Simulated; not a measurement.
# SNa4CoO2, r2SCAN +U: a self-consistent calculation at fixed positions

Program: an electronic-structure code (development build), plane waves with its own PAW datasets. The cell is a crystal's, with a point defect. It was generated, and needn't be a real material.

## Input

Lengths are in Å, energies in eV and positions fractional. Keys for the starting density, mixing and convergence are left out.

```yaml
crystal:
  lattice:
    - [4.524867, -0.017123, -0.123606]
    - [-0.017123, 4.489642, 0.044132]
    - [-0.216566, 0.077323, 7.745252]
  atoms:
    - { symbol: S, position: [0.515225, 0.515756, 0.498669] }
    - { symbol: Na, position: [0.983702, 0.50089, 0.254176] }
    - { symbol: Na, position: [0.504241, 0.999246, 0.254198] }
    - { symbol: Na, position: [0.019151, 0.503193, 0.754081] }
    - { symbol: Na, position: [0.4883, 0.022695, 0.74256] }
    - { symbol: Co, position: [0.996364, 0.990277, 0.998993] }
    - { symbol: O, position: [0.020136, 0.001317, 0.215535] }
    - { symbol: O, position: [0.991154, 0.997654, 0.769187] }
kpoints:
  mp_grid: { grid: [4, 4, 3], shift: [0.5, 0.5, 0.0] }
magnetization:
  spin_polarized: false
scf:
  occupations: { method: gaussian, width: 0.1252 }
  lower_state_search: "off"
hamiltonian:
  pseudopotentials: { kind: paw }
  xc: r2scan
  hubbard:
    projectors: all-electron-ortho-atomic
    sites: [{ species: Co, l: d, u_eff: 5.42 }]
basis:
  ecutwfc: 500
```

## Result

- Free energy: -13127.9984 eV per cell, -1640.9998 eV per atom (its zero depends on the PAW datasets)
- Energy extrapolated to zero smearing: -13127.9659 eV per cell
- Valence electrons: 71
- k-points at the start of the run: 24
- Spin: not polarised

Electrons near each atom are the smooth valence density's integral over a sphere (radii in Å: S 1.32, Na 1.40, Co 1.39, O 0.95). The spheres may overlap, only waves up to 11 Å⁻¹ are summed, and the values aren't ionic charges.

| Atom | Electrons |
|---|---|
| S 1 | 5.19 |
| Na 2 | 8.38 |
| Na 3 | 8.38 |
| Na 4 | 8.39 |
| Na 5 | 8.38 |
| Co 6 | 17.62 |
| O 7 | 5.72 |
| O 8 | 5.65 |

Eigenvalues of the Hubbard occupation matrices (for one spin):

- Co 6 3d: 0.20 0.79 0.84 0.99 0.99

Long-wave Fourier components of the smooth valence density, as its integral over the cell times exp(-iG·r), in electrons:

| h k l | d, Å | Re | Im |
|---|---|---|---|
| 0 0 1 | 7.735 | 11.8 | 0.16 |
| 1 0 0 | 4.520 | 21.2 | -0.12 |
| 0 1 0 | 4.489 | 21.1 | 0.52 |
| 1 0 -1 | 3.999 | 19.0 | -0.45 |
| 0 1 1 | 3.916 | 19.9 | 0.68 |
| 0 0 2 | 3.868 | -20.9 | -0.23 |
| 0 1 -1 | 3.850 | 18.1 | 0.39 |
| 1 0 1 | 3.812 | 21.3 | 0.09 |
| 1 -1 0 | 3.196 | -1.97 | -2.15 |
| 1 1 0 | 3.174 | -2.06 | 1.12 |
| 1 0 -2 | 3.022 | 1.88 | 0.99 |
| 1 -1 -1 | 3.010 | 12.1 | -0.78 |
| 1 1 -1 | 2.963 | 14.7 | 1.25 |
| 0 1 2 | 2.959 | 1.44 | 0.07 |

This state isn't known to be the ground state.
